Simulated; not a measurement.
# P3Sc3SnNiZr, PBE: a self-consistent calculation at fixed positions

Program: an electronic-structure code (development build), plane waves with its own PAW datasets. The cell is a stack of two films. It was generated, and needn't be a real material.

## Input

Lengths are in Å, energies in eV and positions fractional. Keys for the starting density, mixing and convergence are left out.

```yaml
crystal:
  lattice:
    - [4.057618, 0.197806, -0.126608]
    - [2.200114, 3.722821, -0.128273]
    - [-0.394112, -0.233523, 12.876334]
  atoms:
    - { symbol: P, position: [0.586031, 0.65392, 0.053351] }
    - { symbol: P, position: [0.920538, 0.935531, 0.260385] }
    - { symbol: P, position: [0.228822, 0.295997, 0.475625] }
    - { symbol: Sc, position: [0.22992, 0.306361, 0.150309] }
    - { symbol: Sc, position: [0.542807, 0.674296, 0.375147] }
    - { symbol: Sc, position: [0.891377, 0.983519, 0.589205] }
    - { symbol: Sn, position: [0.558389, 0.747522, 0.818556] }
    - { symbol: Ni, position: [0.870931, 0.099352, 0.891905] }
    - { symbol: Zr, position: [0.223133, 0.411309, 0.738563] }
kpoints:
  mp_grid: { grid: [5, 5, 2], shift: [0.0, 0.0, 0.0] }
magnetization:
  spin_polarized: false
scf:
  occupations: { method: fermi_dirac }
  lower_state_search: "off"
hamiltonian:
  pseudopotentials: { kind: paw }
  xc: pbe
basis:
  ecutwfc: 420
```

## Result

- Free energy: -24725.6964 eV per cell, -2747.2996 eV per atom (its zero depends on the PAW datasets)
- Energy extrapolated to zero smearing: -24725.5874 eV per cell
- Valence electrons: 92
- k-points at the start of the run: 26
- Spin: not polarised

Electrons near each atom are the smooth valence density's integral over a sphere (radii in Å: P 1.39, Sc 1.40, Sn 1.40, Ni 1.38, Zr 1.40). The spheres may overlap, only waves up to 11 Å⁻¹ are summed, and the values aren't ionic charges.

| Atom | Electrons |
|---|---|
| P 1 | 4.34 |
| P 2 | 4.52 |
| P 3 | 4.56 |
| Sc 4 | 9.54 |
| Sc 5 | 9.54 |
| Sc 6 | 9.50 |
| Sn 7 | 12.76 |
| Ni 8 | 17.44 |
| Zr 9 | 10.38 |

Long-wave Fourier components of the smooth valence density, as its integral over the cell times exp(-iG·r), in electrons:

| h k l | d, Å | Re | Im |
|---|---|---|---|
| 0 0 1 | 12.853 | 7.85 | 17.4 |
| 0 0 2 | 6.426 | -10.2 | 15.4 |
| 0 0 3 | 4.284 | -16.9 | 1.71 |
| 1 1 0 | 3.675 | 5.16 | -1.09 |
| 0 1 0 | 3.610 | 7.29 | -1.92 |
| 1 1 -1 | 3.601 | 7.44 | -10.7 |
| 0 1 -1 | 3.504 | 3.02 | -15.1 |
| 1 1 1 | 3.470 | -0.94 | 4.54 |
| 0 1 1 | 3.447 | 4.28 | 0.28 |
| 1 0 0 | 3.391 | 2.61 | 6.36 |
| 1 0 -1 | 3.307 | 11.0 | -1.06 |
| 1 1 -2 | 3.291 | -5.16 | -15.2 |
| 1 0 1 | 3.251 | -5.55 | 9.08 |
| 0 0 4 | 3.213 | -19.8 | -3.72 |

This state isn't known to be the ground state.
